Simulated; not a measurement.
# Bi2SrInHfNi2Sn, a composed functional +U: a self-consistent calculation at fixed positions

Program: an electronic-structure code (development build), plane waves with its own PAW datasets. The cell is a stack of two films. It was generated, and needn't be a real material.

## Input

Lengths are in Å, energies in eV and positions fractional. Keys for the starting density, mixing and convergence are left out.

```yaml
crystal:
  lattice:
    - [4.953821, -0.009036, -0.010595]
    - [2.484736, -4.256301, -0.034236]
    - [-0.019028, 0.060016, 8.769337]
  atoms:
    - { symbol: Bi, position: [0.227695, 0.203787, 0.229714] }
    - { symbol: Bi, position: [0.844781, 0.903597, 0.552473] }
    - { symbol: Sr, position: [0.58596, 0.493526, 0.37306] }
    - { symbol: In, position: [0.811792, 0.880275, 0.115392] }
    - { symbol: Hf, position: [0.60159, 0.386929, 0.798229] }
    - { symbol: Ni, position: [0.305521, 0.937236, 0.700925] }
    - { symbol: Ni, position: [0.936473, 0.700409, 0.875177] }
    - { symbol: Sn, position: [0.308258, 0.989472, 0.97688] }
kpoints:
  mp_grid: { grid: [4, 4, 2], shift: [0.0, 0.0, 0.0] }
magnetization:
  spin_polarized: false
scf:
  occupations: { method: fermi_dirac, width: 0.0284 }
  lower_state_search: "off"
hamiltonian:
  pseudopotentials: { kind: paw }
  xc: { exchange: pbe, correlation: pbe }
  hubbard:
    projectors: all-electron-ortho-atomic
    sites: [{ species: Ni, l: d, u: 6.92, j: 0.75 }]
basis:
  ecutwfc: 420
```

## Result

- Free energy: -67351.5023 eV per cell, -8418.9378 eV per atom (its zero depends on the PAW datasets)
- Energy extrapolated to zero smearing: -67351.4954 eV per cell
- Valence electrons: 129
- k-points at the start of the run: 20
- Spin: not polarised

Electrons near each atom are the smooth valence density's integral over a sphere (radii in Å: Bi 1.40, Sr 1.40, In 1.40, Hf 1.40, Ni 1.38, Sn 1.40). The spheres may overlap, only waves up to 11 Å⁻¹ are summed, and the values aren't ionic charges.

| Atom | Electrons |
|---|---|
| Bi 1 | 13.31 |
| Bi 2 | 12.98 |
| Sr 3 | 8.20 |
| In 4 | 11.84 |
| Hf 5 | 23.76 |
| Ni 6 | 17.74 |
| Ni 7 | 17.80 |
| Sn 8 | 12.70 |

Eigenvalues of the Hubbard occupation matrices (for one spin):

- Ni 6 3d: 0.88 0.92 0.93 0.93 0.93
- Ni 7 3d: 0.88 0.91 0.91 0.94 0.95

Long-wave Fourier components of the smooth valence density, as its integral over the cell times exp(-iG·r), in electrons:

| h k l | d, Å | Re | Im |
|---|---|---|---|
| 0 0 1 | 8.769 | 18.7 | 30.6 |
| 0 0 2 | 4.384 | -20.8 | 9.16 |
| 1 1 0 | 4.287 | 0.55 | -0.04 |
| 1 0 0 | 4.274 | -5.71 | 4.59 |
| 0 1 0 | 4.252 | 16.6 | 10.3 |
| 1 1 -1 | 3.868 | -14.0 | -17.2 |
| 1 0 1 | 3.846 | -0.87 | -10.9 |
| 0 1 -1 | 3.846 | 10.2 | 6.78 |
| 1 0 -1 | 3.837 | 9.45 | 7.12 |
| 1 1 1 | 3.836 | -8.66 | 21.8 |
| 0 1 1 | 3.805 | -11.5 | 0.35 |
| 1 1 -2 | 3.082 | -7.28 | 4.74 |
| 0 1 -2 | 3.073 | 9.75 | 49.3 |
| 1 0 2 | 3.065 | 5.67 | 5.20 |

This state isn't known to be the ground state.
